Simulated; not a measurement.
# Se2CrRu, r2SCAN with spin-orbit coupling: a self-consistent calculation at fixed positions

Program: an electronic-structure code (development build), plane waves with its own PAW datasets. The cell is a known structure type with other elements put in, then strained and with its atoms displaced. It was generated, and needn't be a real material.

## Input

Lengths are in Å, energies in eV and positions fractional. Keys for the starting density, mixing and convergence are left out.

```yaml
crystal:
  lattice:
    - [3.756826, 0.05896, -0.012068]
    - [-1.827352, 3.240292, 0.044719]
    - [-1.882663, 1.139176, 6.451156]
  atoms:
    - { symbol: Se, position: [0.043801, 0.063403, 0.021579] }
    - { symbol: Se, position: [0.147976, 0.861771, 0.386383] }
    - { symbol: Cr, position: [0.708334, 0.309527, 0.207567] }
    - { symbol: Ru, position: [0.191452, 0.677557, 0.757481] }
kpoints:
  mp_grid: { grid: [6, 6, 3], shift: [0.5, 0.0, 0.0] }
magnetization:
  noncollinear: true
  spin_orbit: true
scf:
  occupations: { method: fermi_dirac }
hamiltonian:
  pseudopotentials: { kind: paw_fr }
  xc: r2scan
basis:
  ecutwfc: 500
```

## Result

- Free energy: -20211.8281 eV per cell, -5052.9570 eV per atom (its zero depends on the PAW datasets)
- Energy extrapolated to zero smearing: -20211.7311 eV per cell
- Valence electrons: 62
- k-points at the start of the run: 54
- Spin: spinor wavefunctions, with every site's spin moment under 0.01 μB

Electrons near each atom are the smooth valence density's integral over a sphere (radii in Å: Se 1.40, Cr 1.40, Ru 1.40). The spheres may overlap, only waves up to 11 Å⁻¹ are summed, and the values aren't ionic charges.

| Atom | Electrons |
|---|---|
| Se 1 | 15.47 |
| Se 2 | 15.48 |
| Cr 3 | 13.62 |
| Ru 4 | 14.91 |

Long-wave Fourier components of the smooth valence density, as its integral over the cell times exp(-iG·r), in electrons:

| h k l | d, Å | Re | Im |
|---|---|---|---|
| 0 0 1 | 6.431 | 7.33 | -9.42 |
| 1 0 0 | 3.257 | 18.9 | -12.3 |
| 0 0 2 | 3.215 | -6.11 | 4.18 |
| 0 1 0 | 3.209 | 9.61 | 4.26 |
| 1 -1 -1 | 3.178 | 24.0 | 10.5 |
| 0 1 1 | 3.118 | -9.04 | -19.8 |
| 1 0 -1 | 3.118 | -6.97 | 5.52 |
| 1 -1 0 | 3.032 | -8.97 | -14.1 |
| 1 0 1 | 2.732 | 15.3 | 5.31 |
| 1 -1 -2 | 2.696 | 16.6 | 5.71 |
| 0 1 -1 | 2.675 | 14.3 | -5.13 |
| 0 1 2 | 2.524 | 2.73 | 1.77 |
| 1 0 -2 | 2.501 | -3.02 | -7.47 |
| 1 -1 1 | 2.447 | -2.47 | 5.38 |

A later search on this cell and these settings reached a state 334 meV per atom lower, so the state above isn't the ground state.
